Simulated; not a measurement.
# ScAs, PBEsol with spin-orbit coupling: a self-consistent calculation at fixed positions

Program: an electronic-structure code (development build), plane waves with its own PAW datasets. The cell is a known structure type with other elements put in, at an estimated volume. It was generated, and needn't be a real material.

## Input

Lengths are in Å, energies in eV and positions fractional. Keys for the starting density, mixing and convergence are left out.

```yaml
crystal:
  lattice:
    - [0.0, 2.555316, 2.555316]
    - [2.555316, 0.0, 2.555316]
    - [2.555316, 2.555316, 0.0]
  atoms:
    - { symbol: Sc, position: [0.5, 0.5, 0.5] }
    - { symbol: As, position: [0.0, 0.0, 0.0] }
kpoints:
  mp_grid: { grid: [6, 6, 6], shift: [0.0, 0.0, 0.0] }
magnetization:
  noncollinear: true
  spin_orbit: true
scf:
  occupations: { method: fermi_dirac }
hamiltonian:
  pseudopotentials: { kind: paw_fr }
  xc: pbesol
basis:
  ecutwfc: 420
```

## Result

- Free energy: -6927.0319 eV per cell, -3463.5159 eV per atom (its zero depends on the PAW datasets)
- Energy extrapolated to zero smearing: -6927.0267 eV per cell
- Valence electrons: 26
- k-points at the start of the run: 16
- Spin: spinor wavefunctions, with every site's spin moment under 0.01 μB

Electrons near each atom are the smooth valence density's integral over a sphere (radii in Å: Sc 1.40, As 1.40). The spheres may overlap, only waves up to 11 Å⁻¹ are summed, and the values aren't ionic charges.

| Atom | Electrons |
|---|---|
| Sc 1 | 10.02 |
| As 2 | 14.55 |

Long-wave Fourier components of the smooth valence density, as its integral over the cell times exp(-iG·r), in electrons:

| h k l | d, Å | Re | Im |
|---|---|---|---|
| 0 0 1 | 2.951 | 3.75 | 0.00 |
| 0 1 0 | 2.951 | 3.75 | 0.00 |
| 1 0 0 | 2.951 | 3.75 | 0.00 |
| 1 1 1 | 2.951 | 3.75 | 0.00 |
| 0 1 1 | 2.555 | 14.4 | 0.00 |
| 1 0 1 | 2.555 | 14.4 | 0.00 |
| 1 1 0 | 2.555 | 14.4 | 0.00 |
| 0 1 -1 | 1.807 | 9.86 | 0.00 |
| 1 0 -1 | 1.807 | 9.86 | 0.00 |
| 1 1 2 | 1.807 | 9.86 | 0.00 |
| 1 -1 0 | 1.807 | 9.86 | 0.00 |
| 1 2 1 | 1.807 | 9.86 | 0.00 |
| 2 1 1 | 1.807 | 9.86 | 0.00 |
| 0 1 2 | 1.541 | 2.65 | 0.00 |

This state isn't known to be the ground state.
